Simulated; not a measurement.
# NbF6Cs2Tl, a composed functional: a self-consistent calculation at fixed positions

Program: an electronic-structure code (development build), plane waves with its own PAW datasets. The cell is a known structure type with other elements put in, at an estimated volume. It was generated, and needn't be a real material.

## Input

Lengths are in Å, energies in eV and positions fractional. Keys for the starting density, mixing and convergence are left out.

```yaml
crystal:
  lattice:
    - [0.0, 4.652056, 4.652056]
    - [4.652056, 0.0, 4.652056]
    - [4.652056, 4.652056, 0.0]
  atoms:
    - { symbol: Nb, position: [0.0, 0.0, 0.0] }
    - { symbol: F, position: [0.79, 0.21, 0.21] }
    - { symbol: F, position: [0.21, 0.79, 0.21] }
    - { symbol: F, position: [0.21, 0.79, 0.79] }
    - { symbol: F, position: [0.79, 0.21, 0.79] }
    - { symbol: F, position: [0.21, 0.21, 0.79] }
    - { symbol: F, position: [0.79, 0.79, 0.21] }
    - { symbol: Cs, position: [0.25, 0.25, 0.25] }
    - { symbol: Cs, position: [0.75, 0.75, 0.75] }
    - { symbol: Tl, position: [0.5, 0.5, 0.5] }
kpoints:
  mp_grid: { grid: [2, 2, 2], shift: [0, 0, 0] }
magnetization:
  spin_polarized: false
scf:
  occupations: { method: fermi_dirac }
hamiltonian:
  pseudopotentials: { kind: paw }
  xc:
    exchange: pbe
    correlation: pbe
    exx: { coeff: 0.494, omega: 0.325 }
basis:
  ecutwfc: 420
```

## Result

The hybrid ran on the mesh above. Its free energy and density were then corrected to a 4×4×4 mesh, by adding the change that a PBE run showed between the two meshes.

- Free energy: -32223.1093 eV per cell, -3222.3109 eV per atom (its zero depends on the PAW datasets)
- Valence electrons: 86
- k-points at the start of the run: 3
- Spin: not polarised

Electrons near each atom are the smooth valence density's integral over a sphere (radii in Å: Nb 1.40, F 0.96, Cs 1.40, Tl 1.40). The spheres may overlap, only waves up to 11 Å⁻¹ are summed, and the values aren't ionic charges.

| Atom | Electrons |
|---|---|
| Nb 1 | 12.16 |
| F 2 | 6.82 |
| F 3 | 6.82 |
| F 4 | 6.82 |
| F 5 | 6.82 |
| F 6 | 6.82 |
| F 7 | 6.82 |
| Cs 8 | 6.70 |
| Cs 9 | 6.70 |
| Tl 10 | 11.19 |

Long-wave Fourier components of the smooth valence density, as its integral over the cell times exp(-iG·r), in electrons:

| h k l | d, Å | Re | Im |
|---|---|---|---|
| 0 0 1 | 5.372 | 9.56 | 0.00 |
| 0 1 0 | 5.372 | 9.56 | 0.00 |
| 1 0 0 | 5.372 | 9.56 | 0.00 |
| 1 1 1 | 5.372 | 9.56 | 0.00 |
| 0 1 1 | 4.652 | 22.7 | 0.00 |
| 1 0 1 | 4.652 | 22.7 | 0.00 |
| 1 1 0 | 4.652 | 22.7 | 0.00 |
| 1 2 1 | 3.289 | 13.3 | 0.00 |
| 2 1 1 | 3.289 | 13.3 | 0.00 |
| 0 1 -1 | 3.289 | 13.3 | 0.00 |
| 1 0 -1 | 3.289 | 13.3 | 0.00 |
| 1 1 2 | 3.289 | 13.3 | 0.00 |
| 1 -1 0 | 3.289 | 13.3 | 0.00 |
| 0 1 2 | 2.805 | -2.27 | 0.00 |

This state isn't known to be the ground state.
